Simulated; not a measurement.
# Al2B2O6, a composed functional: a self-consistent calculation at fixed positions

Program: an electronic-structure code (development build), plane waves with its own PAW datasets. The cell is strained, with displaced atoms. It was generated, and needn't be a real material.

## Input

Lengths are in Å, energies in eV and positions fractional. Keys for the starting density, mixing and convergence are left out.

```yaml
crystal:
  lattice:
    - [4.335279, 0.037389, -0.072603]
    - [-2.135259, 3.789472, -0.014841]
    - [-2.231366, 1.190081, 4.506931]
  atoms:
    - { symbol: Al, position: [0.998229, 0.992467, 0.991334] }
    - { symbol: Al, position: [0.493759, 0.488636, 0.501181] }
    - { symbol: B, position: [0.245602, 0.75695, 0.734026] }
    - { symbol: B, position: [0.746552, 0.247121, 0.244358] }
    - { symbol: O, position: [0.952826, 0.760629, 0.749781] }
    - { symbol: O, position: [0.244958, 0.429717, 0.755667] }
    - { symbol: O, position: [0.564719, 0.059426, 0.749488] }
    - { symbol: O, position: [0.070332, 0.25195, 0.249744] }
    - { symbol: O, position: [0.744819, 0.565523, 0.254593] }
    - { symbol: O, position: [0.445939, 0.949501, 0.252746] }
kpoints:
  mp_grid: { grid: [3, 3, 3], shift: [0, 0, 0] }
magnetization:
  spin_polarized: false
scf:
  occupations: { method: gaussian, width: 0.011 }
hamiltonian:
  pseudopotentials: { kind: paw }
  xc:
    exchange: hjs_pbesol
    correlation: pbesol
    exx: { coeff: 0.156, omega: 0.287 }
total_charge: -1
basis:
  ecutwfc: 420
```

## Result

The hybrid ran on the mesh above. Its free energy and density were then corrected to a 5×5×4 mesh, by adding the change that a PBEsol run showed between the two meshes.

- Free energy: -4730.3305 eV per cell, -473.0331 eV per atom (its zero depends on the PAW datasets)
- Valence electrons: 49
- k-points at the start of the run: 14
- Spin: not polarised

Electrons near each atom are the smooth valence density's integral over a sphere (radii in Å: Al 1.40, B 1.15, O 0.95). The spheres may overlap, only waves up to 11 Å⁻¹ are summed, and the values aren't ionic charges.

| Atom | Electrons |
|---|---|
| Al 1 | 4.39 |
| Al 2 | 4.20 |
| B 3 | 5.82 |
| B 4 | 5.62 |
| O 5 | 6.13 |
| O 6 | 6.05 |
| O 7 | 6.09 |
| O 8 | 6.07 |
| O 9 | 6.03 |
| O 10 | 6.10 |

Long-wave Fourier components of the smooth valence density, as its integral over the cell times exp(-iG·r), in electrons:

| h k l | d, Å | Re | Im |
|---|---|---|---|
| 0 0 1 | 4.485 | -0.20 | 0.05 |
| 0 1 0 | 3.689 | 0.69 | -0.45 |
| 1 -1 -1 | 3.617 | 0.29 | 0.72 |
| 1 0 0 | 3.611 | 0.01 | -0.40 |
| 1 0 -1 | 3.365 | -4.11 | -0.83 |
| 0 1 1 | 3.276 | -4.03 | 0.11 |
| 1 -1 0 | 3.247 | -3.46 | -0.18 |
| 0 1 -1 | 2.554 | 4.02 | -0.61 |
| 1 -1 -2 | 2.520 | 3.65 | -0.34 |
| 1 0 1 | 2.466 | 4.08 | 0.56 |
| 0 0 2 | 2.242 | -22.6 | 0.36 |
| 1 0 -2 | 2.240 | 0.02 | 0.34 |
| 1 1 0 | 2.206 | -9.05 | 0.51 |
| 1 -2 -1 | 2.174 | -8.06 | -0.26 |

This state isn't known to be the ground state.
